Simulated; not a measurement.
# BaPd2S2, PBE: a self-consistent calculation at fixed positions

Program: an electronic-structure code (development build), plane waves with its own PAW datasets. The cell is a known structure type with other elements put in, then strained and with its atoms displaced. It was generated, and needn't be a real material.

## Input

Lengths are in Å, energies in eV and positions fractional. Keys for the starting density, mixing and convergence are left out.

```yaml
crystal:
  lattice:
    - [4.283723, -0.031657, 0.000471]
    - [-2.169277, 3.700139, -0.022475]
    - [0.000773, -0.042121, 7.047495]
  atoms:
    - { symbol: Ba, position: [0.060141, 0.006733, 0.015326] }
    - { symbol: Pd, position: [0.333127, 0.696911, 0.63861] }
    - { symbol: Pd, position: [0.648924, 0.289801, 0.410994] }
    - { symbol: S, position: [0.343985, 0.725827, 0.242077] }
    - { symbol: S, position: [0.705954, 0.300009, 0.757646] }
kpoints:
  mp_grid: { grid: [5, 5, 3], shift: [0.5, 0.5, 0.0] }
magnetization:
  spin_polarized: false
scf:
  occupations: { method: fermi_dirac }
  lower_state_search: "off"
hamiltonian:
  pseudopotentials: { kind: paw }
  xc: pbe
basis:
  ecutwfc: 420
```

## Result

- Free energy: -21702.5729 eV per cell, -4340.5146 eV per atom (its zero depends on the PAW datasets)
- Energy extrapolated to zero smearing: -21702.4958 eV per cell
- Valence electrons: 58
- k-points at the start of the run: 38
- Spin: not polarised

Electrons near each atom are the smooth valence density's integral over a sphere (radii in Å: Ba 1.40, Pd 1.40, S 1.32). The spheres may overlap, only waves up to 11 Å⁻¹ are summed, and the values aren't ionic charges.

| Atom | Electrons |
|---|---|
| Ba 1 | 7.50 |
| Pd 2 | 17.18 |
| Pd 3 | 17.17 |
| S 4 | 5.38 |
| S 5 | 5.41 |

Long-wave Fourier components of the smooth valence density, as its integral over the cell times exp(-iG·r), in electrons:

| h k l | d, Å | Re | Im |
|---|---|---|---|
| 0 0 1 | 7.047 | -16.2 | 3.08 |
| 1 -1 0 | 3.727 | -18.3 | -1.40 |
| 0 1 0 | 3.684 | -4.47 | -0.34 |
| 1 0 0 | 3.679 | -13.0 | -2.18 |
| 0 0 2 | 3.524 | 1.24 | -1.94 |
| 1 -1 1 | 3.303 | 6.74 | -1.84 |
| 1 -1 -1 | 3.286 | 24.1 | 3.52 |
| 0 1 -1 | 3.281 | 18.6 | 4.85 |
| 1 0 -1 | 3.270 | 5.73 | -2.66 |
| 1 0 1 | 3.254 | 21.7 | -3.31 |
| 0 1 1 | 3.249 | -0.54 | 0.19 |
| 1 -1 2 | 2.568 | 18.2 | -5.41 |
| 0 1 -2 | 2.562 | -15.9 | -6.63 |
| 1 -1 -2 | 2.553 | -11.1 | -6.05 |

This state isn't known to be the ground state.
